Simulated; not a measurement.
# PLa, revPBE: a self-consistent calculation at fixed positions

Program: an electronic-structure code (development build), plane waves with its own PAW datasets. The cell is a known structure type with other elements put in, then strained and with its atoms displaced. It was generated, and needn't be a real material.

## Input

Lengths are in Å, energies in eV and positions fractional. Keys for the starting density, mixing and convergence are left out.

```yaml
crystal:
  lattice:
    - [0.023042, 2.903632, 2.886448]
    - [2.951693, 0.000752, 2.908738]
    - [2.95217, 2.926399, 0.000275]
  atoms:
    - { symbol: P, position: [0.001599, 0.009021, 0.949151] }
    - { symbol: La, position: [0.500366, 0.486418, 0.503465] }
kpoints:
  mp_grid: { grid: [5, 5, 5], shift: [0.5, 0.5, 0.0] }
magnetization:
  spin_polarized: false
scf:
  occupations: { method: cold, width: 0.0477 }
  lower_state_search: "off"
hamiltonian:
  pseudopotentials: { kind: paw }
  xc: revpbe
basis:
  ecutwfc: 420
```

## Result

- Free energy: -7017.8887 eV per cell, -3508.9443 eV per atom (its zero depends on the PAW datasets)
- Energy extrapolated to zero smearing: -7017.8887 eV per cell
- Valence electrons: 16
- k-points at the start of the run: 63
- Spin: not polarised

Electrons near each atom are the smooth valence density's integral over a sphere (radii in Å: P 1.39, La 1.40). The spheres may overlap, only waves up to 11 Å⁻¹ are summed, and the values aren't ionic charges.

| Atom | Electrons |
|---|---|
| P 1 | 4.67 |
| La 2 | 8.29 |

Long-wave Fourier components of the smooth valence density, as its integral over the cell times exp(-iG·r), in electrons:

| h k l | d, Å | Re | Im |
|---|---|---|---|
| 1 1 1 | 3.378 | -2.55 | 0.31 |
| 0 0 1 | 3.377 | -2.60 | 0.87 |
| 0 1 0 | 3.377 | -2.47 | -0.56 |
| 1 0 0 | 3.342 | -2.46 | -0.01 |
| 0 1 1 | 2.940 | 5.60 | 0.74 |
| 1 0 1 | 2.914 | 5.46 | 0.48 |
| 1 1 0 | 2.897 | 5.47 | 0.18 |
| 1 1 2 | 2.078 | 1.97 | 0.28 |
| 1 2 1 | 2.072 | 1.98 | 0.31 |
| 0 1 -1 | 2.063 | 1.92 | 0.04 |
| 1 -1 0 | 2.062 | 1.94 | -0.12 |
| 1 0 -1 | 2.056 | 1.92 | -0.08 |
| 2 1 1 | 2.047 | 1.87 | 0.17 |
| 1 2 2 | 1.776 | -0.83 | -0.10 |

This state isn't known to be the ground state.
